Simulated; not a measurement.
# C2Br4, B3LYP: a self-consistent calculation at fixed positions

Program: an electronic-structure code (development build), plane waves with its own PAW datasets. The cell is a known structure type with other elements put in, at an estimated volume. It was generated, and needn't be a real material.

## Input

Lengths are in Å, energies in eV and positions fractional. Keys for the starting density, mixing and convergence are left out.

```yaml
crystal:
  lattice:
    - [6.200539, 0.0, 0.0]
    - [0.0, 6.481107, 0.0]
    - [0.0, 0.0, 4.086932]
  atoms:
    - { symbol: C, position: [0.0, 0.0, 0.0] }
    - { symbol: C, position: [0.5, 0.5, 0.5] }
    - { symbol: Br, position: [0.2636, 0.3417, 0.0] }
    - { symbol: Br, position: [0.7364, 0.6583, 0.0] }
    - { symbol: Br, position: [0.7636, 0.1583, 0.5] }
    - { symbol: Br, position: [0.2364, 0.8417, 0.5] }
kpoints:
  mp_grid: { grid: [2, 2, 3], shift: [0, 0, 0] }
magnetization:
  spin_polarized: false
scf:
  occupations: { method: fermi_dirac }
hamiltonian:
  pseudopotentials: { kind: paw }
  xc: b3lyp
basis:
  ecutwfc: 420
```

## Result

The hybrid ran on the mesh above. Its free energy and density were then corrected to a 3×3×5 mesh, by adding the change that a BLYP run showed between the two meshes.

- Free energy: -11668.4448 eV per cell, -1944.7408 eV per atom (its zero depends on the PAW datasets)
- Valence electrons: 36
- k-points at the start of the run: 8
- Spin: not polarised

Electrons near each atom are the smooth valence density's integral over a sphere (radii in Å: C 1.06, Br 1.40). The spheres may overlap, only waves up to 11 Å⁻¹ are summed, and the values aren't ionic charges.

| Atom | Electrons |
|---|---|
| C 1 | 2.79 |
| C 2 | 2.79 |
| Br 3 | 5.85 |
| Br 4 | 5.85 |
| Br 5 | 5.85 |
| Br 6 | 5.85 |

Long-wave Fourier components of the smooth valence density, as its integral over the cell times exp(-iG·r), in electrons:

| h k l | d, Å | Re | Im |
|---|---|---|---|
| 1 1 0 | 4.480 | 6.40 | 0.00 |
| 1 -1 0 | 4.480 | 6.40 | 0.00 |
| 0 1 1 | 3.457 | -3.05 | 0.00 |
| 0 1 -1 | 3.457 | -3.05 | 0.00 |
| 1 0 1 | 3.412 | 3.40 | 0.00 |
| 1 0 -1 | 3.412 | 3.40 | 0.00 |
| 0 2 0 | 3.241 | -0.77 | 0.00 |
| 2 0 0 | 3.100 | -7.47 | 0.00 |
| 1 1 1 | 3.019 | -9.51 | 0.00 |
| 1 1 -1 | 3.019 | -9.51 | 0.00 |
| 1 -1 1 | 3.019 | 9.51 | 0.00 |
| 1 -1 -1 | 3.019 | 9.51 | 0.00 |
| 1 2 0 | 2.872 | 9.31 | 0.00 |
| 1 -2 0 | 2.872 | -9.31 | 0.00 |

This state isn't known to be the ground state.
